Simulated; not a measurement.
# CP, r2SCAN: a self-consistent calculation at fixed positions

Program: an electronic-structure code (development build), plane waves with its own PAW datasets. The cell is a known structure type with other elements put in, at an estimated volume. It was generated, and needn't be a real material.

## Input

Lengths are in Å, energies in eV and positions fractional. Keys for the starting density, mixing and convergence are left out.

```yaml
crystal:
  lattice:
    - [0.0, 2.304188, 2.304188]
    - [2.304188, 0.0, 2.304188]
    - [2.304188, 2.304188, 0.0]
  atoms:
    - { symbol: C, position: [0.0, 0.0, 0.0] }
    - { symbol: P, position: [0.5, 0.5, 0.5] }
kpoints:
  mp_grid: { grid: [7, 7, 7], shift: [0.0, 0.0, 0.0] }
magnetization:
  spin_polarized: false
scf:
  occupations: { method: fermi_dirac }
  lower_state_search: "off"
hamiltonian:
  pseudopotentials: { kind: paw }
  xc: r2scan
basis:
  ecutwfc: 500
```

## Result

- Free energy: -1007.2608 eV per cell, -503.6304 eV per atom (its zero depends on the PAW datasets)
- Energy extrapolated to zero smearing: -1007.2493 eV per cell
- Valence electrons: 9
- k-points at the start of the run: 20
- Spin: not polarised

Electrons near each atom are the smooth valence density's integral over a sphere (radii in Å: C 1.06, P 1.39). The spheres may overlap, only waves up to 11 Å⁻¹ are summed, and the values aren't ionic charges.

| Atom | Electrons |
|---|---|
| C 1 | 3.45 |
| P 2 | 4.29 |

Long-wave Fourier components of the smooth valence density, as its integral over the cell times exp(-iG·r), in electrons:

| h k l | d, Å | Re | Im |
|---|---|---|---|
| 0 0 1 | 2.661 | 0.77 | 0.00 |
| 0 1 0 | 2.661 | 0.77 | 0.00 |
| 1 0 0 | 2.661 | 0.77 | 0.00 |
| 1 1 1 | 2.661 | 0.77 | 0.00 |
| 0 1 1 | 2.304 | 2.23 | 0.00 |
| 1 0 1 | 2.304 | 2.23 | 0.00 |
| 1 1 0 | 2.304 | 2.23 | 0.00 |
| 0 1 -1 | 1.629 | 0.43 | 0.00 |
| 1 0 -1 | 1.629 | 0.43 | 0.00 |
| 1 1 2 | 1.629 | 0.43 | 0.00 |
| 1 2 1 | 1.629 | 0.43 | 0.00 |
| 1 -1 0 | 1.629 | 0.43 | 0.00 |
| 2 1 1 | 1.629 | 0.43 | 0.00 |
| 0 1 2 | 1.389 | 0.44 | 0.00 |

This state isn't known to be the ground state.
